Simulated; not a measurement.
# Nb2MnBa3O9, r2SCAN: a self-consistent calculation at fixed positions

Program: an electronic-structure code (development build), plane waves with its own PAW datasets. The cell is a slab in vacuum. It was generated, and needn't be a real material.

## Input

Lengths are in Å, energies in eV and positions fractional. Keys for the starting density, mixing and convergence are left out.

```yaml
crystal:
  lattice:
    - [5.875259, 0.0, 0.0]
    - [-0.262087, 6.93536, 0.0]
    - [0.0, 0.0, 12.951534]
  atoms:
    - { symbol: Nb, position: [0.365869, 0.167299, 0.036867] }
    - { symbol: Nb, position: [0.870345, 0.833551, 0.165631] }
    - { symbol: Mn, position: [0.380328, 0.522326, 0.293651] }
    - { symbol: Ba, position: [0.360016, 0.019152, 0.293738] }
    - { symbol: Ba, position: [0.371217, 0.683246, 0.037872] }
    - { symbol: Ba, position: [0.885946, 0.363035, 0.162787] }
    - { symbol: O, position: [0.632646, 0.018907, 0.110854] }
    - { symbol: O, position: [0.885976, 0.014748, 0.297487] }
    - { symbol: O, position: [0.113057, 0.981765, 0.108967] }
    - { symbol: O, position: [0.646956, 0.346539, 0.361681] }
    - { symbol: O, position: [0.386186, 0.335881, 0.167897] }
    - { symbol: O, position: [0.113757, 0.345002, 0.370037] }
    - { symbol: O, position: [0.865209, 0.688669, 0.03737] }
    - { symbol: O, position: [0.113637, 0.685413, 0.227269] }
    - { symbol: O, position: [0.648133, 0.676693, 0.239402] }
kpoints:
  mp_grid: { grid: [3, 3, 1], shift: [0.5, 0.0, 0.0] }
magnetization:
  spin_polarized: false
scf:
  occupations: { method: fermi_dirac }
  lower_state_search: "off"
hamiltonian:
  pseudopotentials: { kind: paw }
  xc: r2scan
basis:
  ecutwfc: 500
```

## Result

- Free energy: -36042.0585 eV per cell, -2402.8039 eV per atom (its zero depends on the PAW datasets)
- Energy extrapolated to zero smearing: -36041.7884 eV per cell
- Valence electrons: 125
- k-points at the start of the run: 5
- Spin: not polarised

Electrons near each atom are the smooth valence density's integral over a sphere (radii in Å: Nb 1.40, Mn 1.40, Ba 1.40, O 0.95). The spheres may overlap, only waves up to 11 Å⁻¹ are summed, and the values aren't ionic charges.

| Atom | Electrons |
|---|---|
| Nb 1 | 11.23 |
| Nb 2 | 12.23 |
| Mn 3 | 14.26 |
| Ba 4 | 7.35 |
| Ba 5 | 7.35 |
| Ba 6 | 7.37 |
| O 7 | 5.69 |
| O 8 | 5.53 |
| O 9 | 5.78 |
| O 10 | 5.34 |
| O 11 | 5.63 |
| O 12 | 5.34 |
| O 13 | 5.68 |
| O 14 | 5.72 |
| O 15 | 5.73 |

Long-wave Fourier components of the smooth valence density, as its integral over the cell times exp(-iG·r), in electrons:

| h k l | d, Å | Re | Im |
|---|---|---|---|
| 0 0 1 | 12.951 | 34.8 | -87.3 |
| 0 1 0 | 6.935 | -2.49 | 2.77 |
| 0 0 2 | 6.476 | -23.3 | -20.2 |
| 0 1 1 | 6.114 | 14.7 | 14.1 |
| 0 1 -1 | 6.114 | 8.09 | 4.93 |
| 1 0 0 | 5.871 | -7.15 | -8.41 |
| 1 0 1 | 5.347 | -3.91 | 1.23 |
| 1 0 -1 | 5.347 | 2.04 | -3.99 |
| 0 1 2 | 4.733 | 20.0 | -20.7 |
| 0 1 -2 | 4.733 | -2.09 | 8.01 |
| 1 -1 0 | 4.567 | 19.0 | -4.42 |
| 1 1 0 | 4.400 | -1.44 | 17.1 |
| 1 0 2 | 4.350 | 5.21 | -9.69 |
| 1 0 -2 | 4.350 | -8.10 | 4.64 |

This state isn't known to be the ground state.
